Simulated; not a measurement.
# Sm2Se6Yb2, PBE: a self-consistent calculation at fixed positions

Program: an electronic-structure code (development build), plane waves with its own PAW datasets. The cell is a slab in vacuum. It was generated, and needn't be a real material.

## Input

Lengths are in Å, energies in eV and positions fractional. Keys for the starting density, mixing and convergence are left out.

```yaml
crystal:
  lattice:
    - [3.961717, 0.0, 0.0]
    - [0.162552, 9.793999, 0.0]
    - [0.0, 0.0, 18.071002]
  atoms:
    - { symbol: Sm, position: [0.96625, 0.239216, 0.149945] }
    - { symbol: Sm, position: [0.448324, 0.758108, 0.150515] }
    - { symbol: Se, position: [0.453207, 0.064342, 0.073689] }
    - { symbol: Se, position: [0.944518, 0.552871, 0.23072] }
    - { symbol: Se, position: [0.973798, 0.91676, 0.215804] }
    - { symbol: Se, position: [0.451504, 0.442616, 0.070414] }
    - { symbol: Se, position: [0.529857, 0.245459, 0.266471] }
    - { symbol: Se, position: [0.936627, 0.749464, 0.032173] }
    - { symbol: Yb, position: [0.542523, 0.990749, 0.319612] }
    - { symbol: Yb, position: [0.533395, 0.479719, 0.328508] }
kpoints:
  mp_grid: { grid: [5, 2, 1], shift: [0.0, 0.5, 0.0] }
magnetization:
  spin_polarized: false
scf:
  occupations: { method: fermi_dirac }
  lower_state_search: "off"
hamiltonian:
  pseudopotentials: { kind: paw }
  xc: pbe
basis:
  ecutwfc: 420
```

## Result

- Free energy: -76894.0829 eV per cell, -7689.4083 eV per atom (its zero depends on the PAW datasets)
- Energy extrapolated to zero smearing: -76893.2400 eV per cell
- Valence electrons: 176
- k-points at the start of the run: 5
- Spin: not polarised

Electrons near each atom are the smooth valence density's integral over a sphere (radii in Å: Sm 1.40, Se 1.40, Yb 1.40). The spheres may overlap, only waves up to 11 Å⁻¹ are summed, and the values aren't ionic charges.

| Atom | Electrons |
|---|---|
| Sm 1 | 13.63 |
| Sm 2 | 13.67 |
| Se 3 | 14.83 |
| Se 4 | 15.08 |
| Se 5 | 15.17 |
| Se 6 | 14.73 |
| Se 7 | 15.25 |
| Se 8 | 14.76 |
| Yb 9 | 22.10 |
| Yb 10 | 22.20 |

Long-wave Fourier components of the smooth valence density, as its integral over the cell times exp(-iG·r), in electrons:

| h k l | d, Å | Re | Im |
|---|---|---|---|
| 0 0 1 | 18.071 | 45.0 | -131 |
| 0 1 0 | 9.794 | 0.82 | -0.36 |
| 0 0 2 | 9.036 | -47.1 | -28.5 |
| 0 1 1 | 8.611 | -3.36 | 8.01 |
| 0 1 -1 | 8.611 | 8.69 | 10.5 |
| 0 1 2 | 6.641 | 4.14 | 5.53 |
| 0 1 -2 | 6.641 | -7.32 | 15.4 |
| 0 0 3 | 6.024 | 25.3 | 2.20 |
| 0 1 3 | 5.131 | -4.16 | -1.70 |
| 0 1 -3 | 5.131 | -6.32 | -3.06 |
| 0 2 0 | 4.897 | 25.4 | 8.67 |
| 0 2 1 | 4.726 | -14.8 | -28.1 |
| 0 2 -1 | 4.726 | -30.9 | 22.6 |
| 0 0 4 | 4.518 | 5.77 | -48.6 |

This state isn't known to be the ground state.
